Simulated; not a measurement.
# Pb2Bi2Br2O4, revPBE: a self-consistent calculation at fixed positions

Program: an electronic-structure code (development build), plane waves with its own PAW datasets. The cell is a known structure type with other elements put in, at an estimated volume. It was generated, and needn't be a real material.

## Input

Lengths are in Å, energies in eV and positions fractional. Keys for the starting density, mixing and convergence are left out.

```yaml
crystal:
  lattice:
    - [-5.643243, 0.0, 0.0]
    - [0.0, -5.591093, 0.0]
    - [2.821622, 0.0, 6.230433]
  atoms:
    - { symbol: Pb, position: [0.385, 0.75, 0.77] }
    - { symbol: Pb, position: [0.615, 0.25, 0.23] }
    - { symbol: Bi, position: [0.09, 0.75, 0.18] }
    - { symbol: Bi, position: [0.91, 0.25, 0.82] }
    - { symbol: Br, position: [0.75, 0.75, 0.5] }
    - { symbol: Br, position: [0.25, 0.25, 0.5] }
    - { symbol: O, position: [0.75, 0.0, 0.0] }
    - { symbol: O, position: [0.25, 0.5, 0.0] }
    - { symbol: O, position: [0.25, 0.0, 0.0] }
    - { symbol: O, position: [0.75, 0.5, 0.0] }
kpoints:
  mp_grid: { grid: [4, 3, 3], shift: [0.0, 0.0, 0.5] }
magnetization:
  spin_polarized: false
scf:
  occupations: { method: gaussian, width: 0.0342 }
  lower_state_search: "off"
hamiltonian:
  pseudopotentials: { kind: paw }
  xc: revpbe
basis:
  ecutwfc: 420
```

## Result

- Free energy: -56501.3721 eV per cell, -5650.1372 eV per atom (its zero depends on the PAW datasets)
- Energy extrapolated to zero smearing: -56501.3721 eV per cell
- Valence electrons: 96
- k-points at the start of the run: 14
- Spin: not polarised

Electrons near each atom are the smooth valence density's integral over a sphere (radii in Å: Pb 1.40, Bi 1.40, Br 1.40, O 0.95). The spheres may overlap, only waves up to 11 Å⁻¹ are summed, and the values aren't ionic charges.

| Atom | Electrons |
|---|---|
| Pb 1 | 11.87 |
| Pb 2 | 11.87 |
| Bi 3 | 12.69 |
| Bi 4 | 12.69 |
| Br 5 | 6.11 |
| Br 6 | 6.11 |
| O 7 | 5.63 |
| O 8 | 5.63 |
| O 9 | 5.63 |
| O 10 | 5.63 |

Long-wave Fourier components of the smooth valence density, as the integral over the cell of the density times exp(-iG·r), in electrons:

| h k l | d, Å | Re | Im |
|---|---|---|---|
| 0 0 1 | 6.230 | 24.7 | 0.00 |
| 1 0 0 | 5.141 | 3.14 | 0.00 |
| 1 0 -1 | 5.141 | 3.14 | 0.00 |
| 0 1 1 | 4.161 | -0.71 | 0.00 |
| 0 1 -1 | 4.161 | 0.71 | 0.00 |
| 1 1 0 | 3.784 | 14.3 | 0.00 |
| 1 1 -1 | 3.784 | -14.3 | 0.00 |
| 1 -1 0 | 3.784 | -14.3 | 0.00 |
| 1 -1 -1 | 3.784 | 14.3 | 0.00 |
| 1 0 1 | 3.345 | 7.10 | 0.00 |
| 1 0 -2 | 3.345 | 7.10 | 0.00 |
| 0 0 2 | 3.115 | -0.81 | 0.00 |
| 1 1 1 | 2.871 | 31.9 | 0.00 |
| 1 -1 1 | 2.871 | -31.9 | 0.00 |

This state isn't known to be the ground state.
